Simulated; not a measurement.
# Te2Dy6Fe, a composed functional: a self-consistent calculation at fixed positions

Program: an electronic-structure code (development build), plane waves with its own PAW datasets. The cell is strained, with displaced atoms. It was generated, and needn't be a real material.

## Input

Lengths are in Å, energies in eV and positions fractional. Keys for the starting density, mixing and convergence are left out.

```yaml
crystal:
  lattice:
    - [8.367883, -0.047396, -0.088765]
    - [-4.224988, 7.25608, 0.244388]
    - [-0.043226, 0.112465, 4.057504]
  atoms:
    - { symbol: Te, position: [0.322046, 0.617295, 0.983451] }
    - { symbol: Te, position: [0.622554, 0.2967, 0.98531] }
    - { symbol: Dy, position: [0.586789, 0.97368, 0.519723] }
    - { symbol: Dy, position: [0.364658, 0.352351, 0.515301] }
    - { symbol: Dy, position: [0.954328, 0.576622, 0.557018] }
    - { symbol: Fe, position: [0.004732, 0.011581, 0.496519] }
    - { symbol: Dy, position: [0.228956, 0.994454, 0.028538] }
    - { symbol: Dy, position: [0.750707, 0.787911, 0.01213] }
    - { symbol: Dy, position: [0.024729, 0.21797, 0.958416] }
kpoints:
  mp_grid: { grid: [3, 3, 5], shift: [0.0, 0.0, 0.0] }
magnetization:
  spin_polarized: false
scf:
  occupations: { method: fermi_dirac }
hamiltonian:
  pseudopotentials: { kind: paw }
  xc: { exchange: r2scan, correlation: pbe }
basis:
  ecutwfc: 500
```

## Result

- Free energy: -82149.6939 eV per cell, -9127.7438 eV per atom (its zero depends on the PAW datasets)
- Energy extrapolated to zero smearing: -82148.8487 eV per cell
- Valence electrons: 168
- k-points at the start of the run: 23
- Spin: not polarised

Electrons near each atom are the smooth valence density's integral over a sphere (radii in Å: Te 1.40, Dy 1.40, Fe 1.40). The spheres may overlap, only waves up to 11 Å⁻¹ are summed, and the values aren't ionic charges.

| Atom | Electrons |
|---|---|
| Te 1 | 14.27 |
| Te 2 | 14.28 |
| Dy 3 | 17.82 |
| Dy 4 | 17.92 |
| Dy 5 | 17.76 |
| Fe 6 | 15.79 |
| Dy 7 | 17.94 |
| Dy 8 | 17.91 |
| Dy 9 | 18.07 |

Long-wave Fourier components of the smooth valence density, as the integral over the cell of the density times exp(-iG·r), in electrons:

| h k l | d, Å | Re | Im |
|---|---|---|---|
| 1 -1 0 | 7.273 | 21.7 | 2.67 |
| 0 1 0 | 7.224 | 17.3 | -7.91 |
| 1 0 0 | 7.207 | 8.86 | -5.13 |
| 1 -2 0 | 4.193 | 17.0 | 11.6 |
| 2 -1 0 | 4.183 | 11.9 | -11.9 |
| 1 1 0 | 4.155 | -9.14 | 5.76 |
| 0 0 1 | 4.052 | 10.3 | 10.7 |
| 2 -2 0 | 3.636 | 1.56 | 15.0 |
| 0 1 1 | 3.620 | 5.96 | -5.56 |
| 0 2 0 | 3.612 | 10.4 | 1.77 |
| 1 -1 -1 | 3.611 | 8.74 | 8.19 |
| 2 0 0 | 3.604 | 8.31 | -1.83 |
| 1 0 1 | 3.547 | -2.96 | 0.03 |
| 1 0 -1 | 3.518 | 0.65 | -8.07 |

This state isn't known to be the ground state. Spin polarisation was switched off, and a magnetic state may lie much lower.
